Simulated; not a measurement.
# Rh4Sr2B4, r2SCAN: a self-consistent calculation at fixed positions

Program: an electronic-structure code (development build), plane waves with its own PAW datasets. The cell is strained, with displaced atoms. It was generated, and needn't be a real material.

## Input

Lengths are in Å, energies in eV and positions fractional. Keys for the starting density, mixing and convergence are left out.

```yaml
crystal:
  lattice:
    - [0.028307, 4.87954, 3.160539]
    - [0.010706, -4.7764, 2.998673]
    - [5.353995, -0.041578, -3.044846]
  atoms:
    - { symbol: Rh, position: [0.369503, 0.365925, 0.740267] }
    - { symbol: Rh, position: [0.630289, 0.631784, 0.250368] }
    - { symbol: Rh, position: [0.390622, 0.887569, 0.763774] }
    - { symbol: Rh, position: [0.127448, 0.627701, 0.245625] }
    - { symbol: Sr, position: [0.998202, 0.997163, 0.998594] }
    - { symbol: Sr, position: [0.747041, 0.252403, 0.501732] }
    - { symbol: B, position: [0.328315, 0.6756, 0.995274] }
    - { symbol: B, position: [0.670231, 0.330705, 0.001702] }
    - { symbol: B, position: [0.423461, 0.583218, 0.501155] }
    - { symbol: B, position: [0.075122, 0.91892, 0.504409] }
kpoints:
  mp_grid: { grid: [4, 4, 4], shift: [0.0, 0.5, 0.0] }
magnetization:
  spin_polarized: false
scf:
  occupations: { method: cold, width: 0.0105 }
  lower_state_search: "off"
hamiltonian:
  pseudopotentials: { kind: paw }
  xc: r2scan
basis:
  ecutwfc: 500
```

## Result

- Free energy: -33403.6547 eV per cell, -3340.3655 eV per atom (its zero depends on the PAW datasets)
- Energy extrapolated to zero smearing: -33403.6547 eV per cell
- Valence electrons: 100
- k-points at the start of the run: 32
- Spin: not polarised

Electrons near each atom are the smooth valence density's integral over a sphere (radii in Å: Rh 1.40, Sr 1.40, B 1.15). The spheres may overlap, only waves up to 11 Å⁻¹ are summed, and the values aren't ionic charges.

| Atom | Electrons |
|---|---|
| Rh 1 | 16.61 |
| Rh 2 | 16.57 |
| Rh 3 | 16.64 |
| Rh 4 | 16.55 |
| Sr 5 | 8.06 |
| Sr 6 | 8.05 |
| B 7 | 2.87 |
| B 8 | 2.89 |
| B 9 | 2.84 |
| B 10 | 2.84 |

Long-wave Fourier components of the smooth valence density, as its integral over the cell times exp(-iG·r), in electrons:

| h k l | d, Å | Re | Im |
|---|---|---|---|
| 0 0 1 | 5.373 | 0.74 | 0.19 |
| 1 -1 0 | 4.826 | -0.03 | -0.26 |
| 1 0 0 | 4.756 | -15.4 | -13.9 |
| 1 0 -1 | 4.709 | -14.3 | 15.1 |
| 0 1 0 | 4.633 | -13.0 | 14.3 |
| 0 1 -1 | 4.602 | -15.3 | -13.8 |
| 1 -1 1 | 3.596 | 5.16 | 0.15 |
| 1 -1 -1 | 3.584 | 4.93 | 0.10 |
| 1 1 -1 | 3.078 | 0.04 | 1.09 |
| 1 0 1 | 2.980 | 18.0 | -19.2 |
| 0 1 1 | 2.946 | 20.7 | 20.1 |
| 1 0 -2 | 2.945 | 18.3 | 18.4 |
| 0 1 -2 | 2.922 | 18.5 | -19.9 |
| 2 -1 0 | 2.798 | -6.26 | 7.08 |

This state isn't known to be the ground state.
